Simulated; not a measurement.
# CdCrF6, PBEsol with spin-orbit coupling: a self-consistent calculation at fixed positions

Program: an electronic-structure code (development build), plane waves with its own PAW datasets. The cell matches entry 1525283 of the Crystallography Open Database, at 0.989 times its volume per atom.

## Input

Lengths are in Å, energies in eV and positions fractional. Keys for the starting density, mixing and convergence are left out.

```yaml
crystal:
  lattice:
    - [2.560548, 4.434998, 0.0]
    - [-2.560548, 4.434998, 0.0]
    - [0.0, -2.956665, 4.674414]
  atoms:
    - { symbol: Cd, position: [0.5, 0.5, 0.5] }
    - { symbol: Cr, position: [0.0, 0.0, 0.0], spin: 3, spin_axis: [0.5, 0.86603, 0.0] }
    - { symbol: F, position: [0.22, 0.63, 0.775] }
    - { symbol: F, position: [0.925, 0.22, 0.775] }
    - { symbol: F, position: [0.63, 0.925, 0.775] }
    - { symbol: F, position: [0.78, 0.37, 0.225] }
    - { symbol: F, position: [0.075, 0.78, 0.225] }
    - { symbol: F, position: [0.37, 0.075, 0.225] }
kpoints:
  mp_grid: { grid: [4, 4, 4], shift: [0.0, 0.0, 0.5] }
magnetization:
  noncollinear: true
  spin_orbit: true
scf:
  occupations: { method: gaussian, width: 0.2625 }
hamiltonian:
  pseudopotentials: { kind: paw_fr }
  xc: pbesol
total_charge: -1
basis:
  ecutwfc: 420
```

## Result

- Free energy: -16335.4065 eV per cell, -2041.9258 eV per atom (its zero depends on the PAW datasets)
- Energy extrapolated to zero smearing: -16335.4065 eV per cell
- Valence electrons: 77
- k-points at the start of the run: 32
- Spin: spinor wavefunctions
- Total spin moment of the cell: about (1.5, 2.6, 0.0) μB

Electrons near each atom are the smooth valence density's integral over a sphere (radii in Å: Cd 1.40, Cr 1.40, F 0.96). The spheres may overlap, only waves up to 11 Å⁻¹ are summed, and the values aren't ionic charges. The spin moments are the program's own, under a smooth weight round each atom that overlaps its neighbours', so an atom can show some of a neighbour's spin and they needn't add up to the total.

| Atom | Electrons | Spin moment (x, y, z), μB |
|---|---|---|
| Cd 1 | 18.69 | 0.01, 0.01, 0.00 |
| Cr 2 | 15.28 | 1.26, 2.19, 0.00 |
| F 3 | 6.75 | 0.11, 0.19, 0.00 |
| F 4 | 6.75 | 0.11, 0.19, 0.00 |
| F 5 | 6.75 | 0.11, 0.19, 0.00 |
| F 6 | 6.75 | 0.11, 0.19, 0.00 |
| F 7 | 6.75 | 0.11, 0.19, 0.00 |
| F 8 | 6.75 | 0.11, 0.19, 0.00 |

Long-wave Fourier components of the smooth valence density, as its integral over the cell times exp(-iG·r), in electrons:

| h k l | d, Å | Re | Im |
|---|---|---|---|
| 0 0 1 | 4.674 | 0.92 | 0.00 |
| 0 1 -1 | 3.748 | 28.6 | 0.00 |
| 1 0 -1 | 3.748 | 28.6 | 0.00 |
| 1 1 0 | 3.748 | 28.6 | 0.00 |
| 0 1 1 | 2.750 | 20.0 | 0.00 |
| 1 0 1 | 2.750 | 20.0 | 0.00 |
| 1 1 -2 | 2.750 | 20.0 | 0.00 |
| 1 -1 0 | 2.561 | 6.39 | 0.00 |
| 1 2 -1 | 2.561 | 6.39 | 0.00 |
| 2 1 -1 | 2.561 | 6.39 | 0.00 |
| 0 1 -2 | 2.370 | -6.36 | 0.00 |
| 1 0 -2 | 2.370 | -6.36 | 0.00 |
| 1 1 1 | 2.370 | -6.36 | 0.00 |
| 0 0 2 | 2.337 | -7.61 | 0.00 |

This state isn't known to be the ground state.
